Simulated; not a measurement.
# Se2LuTe, revPBE: a self-consistent calculation at fixed positions

Program: an electronic-structure code (development build), plane waves with its own PAW datasets. The cell is a known structure type with other elements put in, at an estimated volume, with no exact symmetry. It was generated, and needn't be a real material.

## Input

Lengths are in Å, energies in eV and positions fractional. Keys for the starting density, mixing and convergence are left out.

```yaml
crystal:
  lattice:
    - [4.02734849, -0.02071988, 0.02120208]
    - [-2.03161847, 3.51927941, -0.0175667]
    - [0.05237863, -2.35460764, 7.69989724]
  atoms:
    - { symbol: Se, position: [0.202855, 0.447989, 0.690551] }
    - { symbol: Se, position: [0.760918, 0.5458, 0.30053] }
    - { symbol: Lu, position: [0.503853, 0.042768, 0.492176] }
    - { symbol: Te, position: [0.99466, 0.003727, 0.008351] }
kpoints:
  mp_grid: { grid: [5, 5, 3], shift: [0.5, 0.5, 0.5] }
magnetization:
  spin_polarized: false
scf:
  occupations: { method: fermi_dirac, width: 0.0141 }
  lower_state_search: "off"
hamiltonian:
  pseudopotentials: { kind: paw }
  xc: revpbe
basis:
  ecutwfc: 420
```

## Result

- Free energy: -32676.5422 eV per cell, -8169.1356 eV per atom (its zero depends on the PAW datasets)
- Energy extrapolated to zero smearing: -32676.5408 eV per cell
- Valence electrons: 73
- k-points at the start of the run: 38
- Spin: not polarised

Electrons near each atom are the smooth valence density's integral over a sphere (radii in Å: Se 1.40, Lu 1.40, Te 1.40). The spheres may overlap, only waves up to 11 Å⁻¹ are summed, and the values aren't ionic charges.

| Atom | Electrons |
|---|---|
| Se 1 | 15.06 |
| Se 2 | 15.08 |
| Lu 3 | 22.91 |
| Te 4 | 13.78 |

Long-wave Fourier components of the smooth valence density, as its integral over the cell times exp(-iG·r), in electrons:

| h k l | d, Å | Re | Im |
|---|---|---|---|
| 0 0 1 | 7.695 | -18.8 | -2.16 |
| 0 0 2 | 3.847 | 11.3 | -0.35 |
| 0 1 -1 | 3.471 | -6.24 | 6.10 |
| 1 -1 0 | 3.463 | -4.57 | -3.60 |
| 1 0 0 | 3.442 | -3.77 | 1.29 |
| 1 -1 1 | 3.367 | 4.99 | 2.55 |
| 0 1 0 | 3.353 | 5.45 | -5.54 |
| 1 0 -1 | 3.323 | 5.29 | -2.44 |
| 0 1 -2 | 3.003 | 45.5 | -6.13 |
| 1 0 1 | 2.988 | 44.9 | 2.89 |
| 1 -1 -1 | 2.983 | 45.3 | 5.61 |
| 1 -1 2 | 2.808 | 4.35 | -4.30 |
| 0 1 1 | 2.788 | 5.28 | 3.56 |
| 1 0 -2 | 2.768 | 2.44 | 3.80 |

This state isn't known to be the ground state.
